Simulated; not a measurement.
# Pb4Ru2, a composed functional +U: a self-consistent calculation at fixed positions

Program: an electronic-structure code (development build), plane waves with its own PAW datasets. The cell is a known structure type with other elements put in, then strained and with its atoms displaced. It was generated, and needn't be a real material.

## Input

Lengths are in Å, energies in eV and positions fractional. Keys for the starting density, mixing and convergence are left out.

```yaml
crystal:
  lattice:
    - [6.858043, -0.007721, 0.123721]
    - [-0.004762, 4.124725, 0.003401]
    - [0.10774, 0.004801, 5.792116]
  atoms:
    - { symbol: Pb, position: [0.058901, 0.256768, 0.638047] }
    - { symbol: Pb, position: [0.437563, 0.261907, 0.650924] }
    - { symbol: Pb, position: [0.571984, 0.760989, 0.332001] }
    - { symbol: Pb, position: [0.957861, 0.744733, 0.355146] }
    - { symbol: Ru, position: [0.245202, 0.241554, 0.159096] }
    - { symbol: Ru, position: [0.767262, 0.742907, 0.848745] }
kpoints:
  mp_grid: { grid: [3, 5, 3], shift: [0.5, 0.5, 0.5] }
magnetization:
  spin_polarized: false
scf:
  occupations: { method: methfessel_paxton, width: 0.0197 }
  lower_state_search: "off"
hamiltonian:
  pseudopotentials: { kind: paw }
  xc: { exchange: { slater: 0.14, rpbe: 0.86 }, correlation: lyp }
  hubbard:
    projectors: all-electron-ortho-atomic
    sites: [{ species: Ru, l: d, u_eff: 3.77 }]
basis:
  ecutwfc: 420
```

## Result

- Free energy: -59094.6203 eV per cell, -9849.1034 eV per atom (its zero depends on the PAW datasets)
- Energy extrapolated to zero smearing: -59094.6203 eV per cell
- Valence electrons: 88
- k-points at the start of the run: 23
- Spin: not polarised

Electrons near each atom are the smooth valence density's integral over a sphere (radii in Å: Pb 1.40, Ru 1.40). The spheres may overlap, only waves up to 11 Å⁻¹ are summed, and the values aren't ionic charges.

| Atom | Electrons |
|---|---|
| Pb 1 | 12.27 |
| Pb 2 | 12.17 |
| Pb 3 | 12.17 |
| Pb 4 | 12.28 |
| Ru 5 | 14.81 |
| Ru 6 | 14.77 |

Eigenvalues of the Hubbard occupation matrices (for one spin):

- Ru 5 4d: 0.34 0.72 0.87 0.93 0.97
- Ru 6 4d: 0.31 0.78 0.81 0.95 0.96

Long-wave Fourier components of the smooth valence density, as its integral over the cell times exp(-iG·r), in electrons:

| h k l | d, Å | Re | Im |
|---|---|---|---|
| 1 0 0 | 6.854 | 2.93 | -0.64 |
| 0 0 1 | 5.789 | -11.3 | -1.37 |
| 1 0 1 | 4.505 | -10.1 | 1.91 |
| 1 0 -1 | 4.345 | 7.74 | 0.71 |
| 0 1 0 | 4.125 | -0.69 | 0.02 |
| 1 -1 0 | 3.538 | 34.0 | -1.88 |
| 1 1 0 | 3.531 | -35.2 | 0.85 |
| 2 0 0 | 3.427 | 3.53 | -0.48 |
| 0 1 1 | 3.362 | 9.76 | -0.42 |
| 0 1 -1 | 3.357 | -8.74 | 3.44 |
| 1 -1 1 | 3.042 | 6.18 | -0.18 |
| 1 1 1 | 3.042 | -6.08 | 0.03 |
| 2 0 1 | 2.998 | -28.3 | 1.51 |
| 1 -1 -1 | 2.996 | 3.42 | -1.03 |

A later search on this cell and these settings reached a lower state, so the state above isn't the ground state.
